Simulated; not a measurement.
# Rh4S8, r2SCAN: a self-consistent calculation at fixed positions

Program: an electronic-structure code (development build), plane waves with its own PAW datasets. The cell is a slab in vacuum. It was generated, and needn't be a real material.

## Input

Lengths are in Å, energies in eV and positions fractional. Keys for the starting density, mixing and convergence are left out.

```yaml
crystal:
  lattice:
    - [5.545832, 0.0, 0.0]
    - [0.079039, -5.614827, 0.0]
    - [0.0, 0.0, 21.08683158]
  atoms:
    - { symbol: Rh, position: [0.009613, 0.966281, 0.43460554] }
    - { symbol: Rh, position: [0.511078, 0.507454, 0.43619758] }
    - { symbol: Rh, position: [0.525715, 0.004576, 0.5669435] }
    - { symbol: Rh, position: [0.001102, 0.524487, 0.56750498] }
    - { symbol: S, position: [0.375248, 0.386232, 0.53218294] }
    - { symbol: S, position: [0.103261, 0.872159, 0.58958254] }
    - { symbol: S, position: [0.889723, 0.604212, 0.46041194] }
    - { symbol: S, position: [0.616815, 0.1361, 0.40309517] }
    - { symbol: S, position: [0.617779, 0.617128, 0.59690483] }
    - { symbol: S, position: [0.849693, 0.10882, 0.53452362] }
    - { symbol: S, position: [0.111955, 0.392432, 0.40313898] }
    - { symbol: S, position: [0.375634, 0.858792, 0.46386522] }
kpoints:
  mp_grid: { grid: [3, 3, 1], shift: [0.0, 0.5, 0.0] }
magnetization:
  spin_polarized: false
scf:
  occupations: { method: fermi_dirac }
  lower_state_search: "off"
hamiltonian:
  pseudopotentials: { kind: paw }
  xc: r2scan
efield:
  axis: 3
  dipole_correction: true
basis:
  ecutwfc: 500
```

## Result

- Free energy: -32908.8158 eV per cell, -2742.4013 eV per atom (its zero depends on the PAW datasets)
- Energy extrapolated to zero smearing: -32908.6849 eV per cell
- Valence electrons: 116
- k-points at the start of the run: 5
- Spin: not polarised

Electrons near each atom are the smooth valence density's integral over a sphere (radii in Å: Rh 1.40, S 1.32). The spheres may overlap, only waves up to 11 Å⁻¹ are summed, and the values aren't ionic charges.

| Atom | Electrons |
|---|---|
| Rh 1 | 16.55 |
| Rh 2 | 16.81 |
| Rh 3 | 16.72 |
| Rh 4 | 16.71 |
| S 5 | 5.55 |
| S 6 | 5.61 |
| S 7 | 5.82 |
| S 8 | 5.35 |
| S 9 | 5.43 |
| S 10 | 5.81 |
| S 11 | 5.42 |
| S 12 | 5.66 |

Long-wave Fourier components of the smooth valence density, as its integral over the cell times exp(-iG·r), in electrons:

| h k l | d, Å | Re | Im |
|---|---|---|---|
| 0 0 1 | 21.087 | -104 | -0.04 |
| 0 0 2 | 10.543 | 72.2 | 0.03 |
| 0 0 3 | 7.029 | -31.3 | -0.04 |
| 0 1 0 | 5.615 | -1.51 | 6.13 |
| 1 0 0 | 5.545 | 0.25 | 3.04 |
| 0 1 1 | 5.426 | -2.48 | -5.23 |
| 0 1 -1 | 5.426 | 5.03 | -6.02 |
| 1 0 1 | 5.363 | -1.41 | -2.85 |
| 1 0 -1 | 5.363 | 1.08 | -2.39 |
| 0 0 4 | 5.272 | -6.78 | 0.20 |
| 0 1 2 | 4.956 | 4.25 | 3.36 |
| 0 1 -2 | 4.956 | -5.67 | 5.03 |
| 1 0 2 | 4.908 | 2.02 | 1.83 |
| 1 0 -2 | 4.908 | -2.20 | 1.22 |

This state isn't known to be the ground state.
